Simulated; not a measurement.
# Na4Au4O8, r2SCAN: a self-consistent calculation at fixed positions

Program: an electronic-structure code (development build), plane waves with its own PAW datasets. The cell is a slab in vacuum. It was generated, and needn't be a real material.

## Input

Lengths are in Å, energies in eV and positions fractional. Keys for the starting density, mixing and convergence are left out.

```yaml
crystal:
  lattice:
    - [5.878746, 0.0, 0.0]
    - [0.086773, 6.013179, 0.0]
    - [0.0, 0.0, 24.00689466]
  atoms:
    - { symbol: Na, position: [0.737011, 0.555947, 0.41604113] }
    - { symbol: Na, position: [0.771463, 0.348767, 0.56679424] }
    - { symbol: Na, position: [0.24306, 0.181362, 0.46597078] }
    - { symbol: Na, position: [0.256409, 0.995505, 0.61971573] }
    - { symbol: Au, position: [0.730898, 0.942145, 0.35406495] }
    - { symbol: Au, position: [0.738539, 0.747226, 0.5124467] }
    - { symbol: Au, position: [0.249463, 0.035423, 0.36820204] }
    - { symbol: Au, position: [0.270648, 0.813567, 0.52406083] }
    - { symbol: O, position: [0.011588, 0.257004, 0.37808425] }
    - { symbol: O, position: [0.98932, 0.986039, 0.53770807] }
    - { symbol: O, position: [0.533676, 0.545538, 0.49091387] }
    - { symbol: O, position: [0.564214, 0.383398, 0.64593505] }
    - { symbol: O, position: [0.967493, 0.568094, 0.50066024] }
    - { symbol: O, position: [0.987323, 0.29801, 0.64515487] }
    - { symbol: O, position: [0.520692, 0.185405, 0.38145414] }
    - { symbol: O, position: [0.466419, 0.034212, 0.53692324] }
kpoints:
  mp_grid: { grid: [3, 3, 1], shift: [0.5, 0.0, 0.0] }
magnetization:
  spin_polarized: false
scf:
  occupations: { method: gaussian, width: 0.0304 }
  lower_state_search: "off"
hamiltonian:
  pseudopotentials: { kind: paw }
  xc: r2scan
efield:
  axis: 3
  dipole_correction: true
basis:
  ecutwfc: 500
```

## Result

- Free energy: -63131.8175 eV per cell, -3945.7386 eV per atom (its zero depends on the PAW datasets)
- Energy extrapolated to zero smearing: -63131.8041 eV per cell
- Valence electrons: 160
- k-points at the start of the run: 5
- Spin: not polarised

Electrons near each atom are the smooth valence density's integral over a sphere (radii in Å: Na 1.40, Au 1.40, O 0.95). The spheres may overlap, only waves up to 11 Å⁻¹ are summed, and the values aren't ionic charges.

| Atom | Electrons |
|---|---|
| Na 1 | 8.44 |
| Na 2 | 8.40 |
| Na 3 | 8.43 |
| Na 4 | 8.27 |
| Au 5 | 17.74 |
| Au 6 | 18.81 |
| Au 7 | 18.13 |
| Au 8 | 18.30 |
| O 9 | 5.51 |
| O 10 | 5.59 |
| O 11 | 5.73 |
| O 12 | 5.19 |
| O 13 | 5.78 |
| O 14 | 5.22 |
| O 15 | 5.64 |
| O 16 | 5.71 |

Long-wave Fourier components of the smooth valence density, as the integral over the cell of the density times exp(-iG·r), in electrons:

| h k l | d, Å | Re | Im |
|---|---|---|---|
| 0 0 1 | 24.007 | -132 | -17.4 |
| 0 0 2 | 12.003 | 67.8 | 19.3 |
| 0 0 3 | 8.002 | -8.80 | -2.52 |
| 0 1 0 | 6.013 | 33.4 | 6.03 |
| 0 0 4 | 6.002 | -12.1 | -22.6 |
| 1 0 0 | 5.878 | -4.07 | 4.66 |
| 0 1 1 | 5.833 | -21.6 | -31.1 |
| 0 1 -1 | 5.833 | -23.6 | 8.17 |
| 1 0 1 | 5.710 | 8.22 | -0.90 |
| 1 0 -1 | 5.710 | -1.29 | -5.25 |
| 0 1 2 | 5.376 | 0.60 | 44.9 |
| 0 1 -2 | 5.376 | -3.79 | 3.26 |
| 1 0 2 | 5.279 | -7.49 | -2.87 |
| 1 0 -2 | 5.279 | 3.27 | 3.15 |

This state isn't known to be the ground state.
